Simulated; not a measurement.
# NSi, PBE: a self-consistent calculation at fixed positions

Program: an electronic-structure code (development build), plane waves with its own PAW datasets. The system is an isolated atom, molecule or cluster in a periodic box.

## Input

Lengths are in Å, energies in eV and positions fractional. Keys for the starting density, mixing and convergence are left out.

```yaml
crystal:
  lattice:
    - [12.677539, 0.0, 0.0]
    - [0.0, 12.677539, 0.0]
    - [0.0, 0.0, 12.677539]
  atoms:
    - { symbol: "N", position: [0.5, 0.5, 0.429957431], spin: 0.5 }
    - { symbol: Si, position: [0.5, 0.5, 0.570042569], spin: 0.5 }
kpoints:
  mp_grid: { grid: [1, 1, 1], shift: [0.0, 0.0, 0.0] }
magnetization:
  spin_polarized: true
scf:
  occupations: { method: gaussian, width: 0.1141 }
hamiltonian:
  pseudopotentials: { kind: paw }
  xc: pbe
basis:
  ecutwfc: 420
```

## Result

- Free energy: -1014.6910 eV per cell, -507.3455 eV per atom (its zero depends on the PAW datasets)
- Energy extrapolated to zero smearing: -1014.6906 eV per cell
- Valence electrons: 9
- k-points at the start of the run: 1 (the crystal's symmetry wasn't imposed)
- Spin: collinear
- Total spin moment of the cell: about 1.0 μB

Electrons near each atom are the smooth valence density's integral over a sphere (radii in Å: N 1.02, Si 1.40). The spheres may overlap, only waves up to 11 Å⁻¹ are summed, and the values aren't ionic charges. The spin moments are the program's own, from other spheres that don't overlap.

| Atom | Electrons | Spin moment, μB |
|---|---|---|
| N 1 | 4.47 | 0.53 |
| Si 2 | 3.22 | 0.01 |

Long-wave Fourier components of the smooth valence density, as its integral over the cell times exp(-iG·r), in electrons:

| h k l | d, Å | Re | Im |
|---|---|---|---|
| 0 0 1 | 12.678 | -7.71 | -0.77 |
| 0 1 0 | 12.678 | -8.60 | 0.00 |
| 1 0 0 | 12.678 | -8.60 | 0.00 |
| 0 1 1 | 8.964 | 7.37 | 0.80 |
| 0 1 -1 | 8.964 | 7.37 | -0.80 |
| 1 0 1 | 8.964 | 7.37 | 0.80 |
| 1 0 -1 | 8.964 | 7.37 | -0.80 |
| 1 1 0 | 8.964 | 8.16 | 0.00 |
| 1 -1 0 | 8.964 | 8.28 | 0.00 |
| 1 1 1 | 7.319 | -7.00 | -0.83 |
| 1 1 -1 | 7.319 | -7.00 | 0.83 |
| 1 -1 1 | 7.319 | -7.11 | -0.83 |
| 1 -1 -1 | 7.319 | -7.11 | 0.83 |
| 0 0 2 | 6.339 | 4.62 | 1.61 |

This state isn't known to be the ground state.
